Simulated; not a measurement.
# Pt4Yb4, PBE: a self-consistent calculation at fixed positions

Program: an electronic-structure code (development build), plane waves with its own PAW datasets. The cell is a known structure type with other elements put in, at an estimated volume. It was generated, and needn't be a real material.

## Input

Lengths are in Å, energies in eV and positions fractional. Keys for the starting density, mixing and convergence are left out.

```yaml
crystal:
  lattice:
    - [6.92368073, 0.0, 0.0]
    - [0.0, 4.30845483, 0.0]
    - [0.0, 0.0, 5.38701844]
  atoms:
    - { symbol: Pt, position: [0.04, 0.25, 0.653] }
    - { symbol: Pt, position: [0.46, 0.75, 0.153] }
    - { symbol: Pt, position: [0.54, 0.25, 0.847] }
    - { symbol: Pt, position: [0.96, 0.75, 0.347] }
    - { symbol: Yb, position: [0.185, 0.25, 0.144], spin: 1.0 }
    - { symbol: Yb, position: [0.315, 0.75, 0.644], spin: 1.0 }
    - { symbol: Yb, position: [0.685, 0.25, 0.356], spin: 1.0 }
    - { symbol: Yb, position: [0.815, 0.75, 0.856], spin: 1.0 }
kpoints:
  mp_grid: { grid: [3, 4, 4], shift: [0.0, 0.0, 0.5] }
magnetization:
  spin_polarized: true
scf:
  occupations: { method: fermi_dirac }
hamiltonian:
  pseudopotentials: { kind: paw }
  xc: pbe
basis:
  ecutwfc: 420
```

## Result

- Free energy: -105279.9907 eV per cell, -13159.9988 eV per atom (its zero depends on the PAW datasets)
- Energy extrapolated to zero smearing: -105279.7027 eV per cell
- Valence electrons: 168
- k-points at the start of the run: 12
- Spin: collinear
- Total spin moment of the cell: about 0.5 μB

Electrons near each atom are the smooth valence density's integral over a sphere (radii in Å: Pt 1.40, Yb 1.40). The spheres may overlap, only waves up to 11 Å⁻¹ are summed, and the values aren't ionic charges. The spin moments are the program's own, from other spheres that don't overlap.

| Atom | Electrons | Spin moment, μB |
|---|---|---|
| Pt 1 | 17.16 | 0.00 |
| Pt 2 | 17.16 | 0.00 |
| Pt 3 | 17.16 | 0.00 |
| Pt 4 | 17.16 | 0.00 |
| Yb 5 | 22.21 | 0.13 |
| Yb 6 | 22.21 | 0.13 |
| Yb 7 | 22.21 | 0.13 |
| Yb 8 | 22.21 | 0.13 |

Long-wave Fourier components of the smooth valence density, as its integral over the cell times exp(-iG·r), in electrons:

| h k l | d, Å | Re | Im |
|---|---|---|---|
| 1 0 1 | 4.252 | -11.7 | 0.00 |
| 1 0 -1 | 4.252 | -11.7 | 0.00 |
| 2 0 0 | 3.462 | -5.64 | 0.00 |
| 0 1 1 | 3.365 | -15.6 | 0.00 |
| 0 1 -1 | 3.365 | 15.6 | 0.00 |
| 1 1 1 | 3.026 | -31.2 | 0.00 |
| 1 1 -1 | 3.026 | -31.2 | 0.00 |
| 1 -1 1 | 3.026 | 31.2 | 0.00 |
| 1 -1 -1 | 3.026 | 31.2 | 0.00 |
| 2 0 1 | 2.912 | -20.2 | 0.00 |
| 2 0 -1 | 2.912 | 20.2 | 0.00 |
| 2 1 0 | 2.699 | -63.6 | 0.00 |
| 2 -1 0 | 2.699 | 63.6 | 0.00 |
| 0 0 2 | 2.693 | -28.1 | 0.00 |

This state isn't known to be the ground state.
